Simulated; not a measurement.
# Cl8C2, a composed functional: a self-consistent calculation at fixed positions

Program: an electronic-structure code (development build), plane waves with its own PAW datasets. The cell is a known structure type with other elements put in, then strained and with its atoms displaced. It was generated, and needn't be a real material.

## Input

Lengths are in Å, energies in eV and positions fractional. Keys for the starting density, mixing and convergence are left out.

```yaml
crystal:
  lattice:
    - [-0.143047, 5.955884, -0.059239]
    - [5.286967, -3.117595, 0.0514]
    - [0.029199, 3.074224, -9.836087]
  atoms:
    - { symbol: Cl, position: [0.089346, 0.814895, 0.61125] }
    - { symbol: Cl, position: [0.905031, 0.70828, 0.898944] }
    - { symbol: Cl, position: [0.878491, 0.18294, 0.389022] }
    - { symbol: Cl, position: [0.097074, 0.316842, 0.10631] }
    - { symbol: C, position: [0.188616, 0.259691, 0.249929] }
    - { symbol: C, position: [0.798003, 0.746564, 0.75427] }
    - { symbol: Cl, position: [0.447428, 0.504265, 0.283812] }
    - { symbol: Cl, position: [0.227407, 0.986903, 0.218964] }
    - { symbol: Cl, position: [0.569292, 0.541523, 0.709237] }
    - { symbol: Cl, position: [0.741844, 0.007486, 0.792925] }
kpoints:
  mp_grid: { grid: [4, 4, 2], shift: [0.5, 0.0, 0.5] }
magnetization:
  spin_polarized: false
scf:
  occupations: { method: fermi_dirac, width: 0.1447 }
  lower_state_search: "off"
hamiltonian:
  pseudopotentials: { kind: paw }
  xc:
    exchange: { pbe: { weight: 1.0, kappa: 0.978, mu: 0.1678 } }
    correlation: pbe
basis:
  ecutwfc: 420
```

## Result

- Free energy: -9048.3872 eV per cell, -904.8387 eV per atom (its zero depends on the PAW datasets)
- Energy extrapolated to zero smearing: -9048.3872 eV per cell
- Valence electrons: 64
- k-points at the start of the run: 16
- Spin: not polarised

Electrons near each atom are the smooth valence density's integral over a sphere (radii in Å: Cl 1.28, C 1.06). The spheres may overlap, only waves up to 11 Å⁻¹ are summed, and the values aren't ionic charges.

| Atom | Electrons |
|---|---|
| Cl 1 | 6.36 |
| Cl 2 | 6.24 |
| Cl 3 | 6.29 |
| Cl 4 | 6.25 |
| C 5 | 4.34 |
| C 6 | 4.72 |
| Cl 7 | 6.62 |
| Cl 8 | 6.33 |
| Cl 9 | 6.95 |
| Cl 10 | 6.37 |

Long-wave Fourier components of the smooth valence density, as its integral over the cell times exp(-iG·r), in electrons:

| h k l | d, Å | Re | Im |
|---|---|---|---|
| 0 0 1 | 9.805 | 0.51 | -0.33 |
| 0 1 0 | 5.210 | 0.83 | 2.09 |
| 1 -1 1 | 5.120 | 9.62 | 1.03 |
| 1 -1 0 | 5.084 | 16.1 | 1.25 |
| 1 0 1 | 4.921 | -16.6 | -0.98 |
| 0 0 2 | 4.903 | -20.4 | 0.38 |
| 1 0 0 | 4.873 | 10.0 | 1.49 |
| 0 1 1 | 4.614 | -19.7 | 0.80 |
| 0 1 -1 | 4.588 | 17.3 | -0.73 |
| 1 -1 2 | 4.138 | -18.2 | -1.94 |
| 1 -1 -1 | 4.081 | -4.99 | -0.09 |
| 1 0 2 | 4.039 | -4.68 | -0.53 |
| 1 0 -1 | 3.961 | 19.2 | 0.20 |
| 0 1 2 | 3.583 | 0.49 | 0.56 |

This state isn't known to be the ground state.
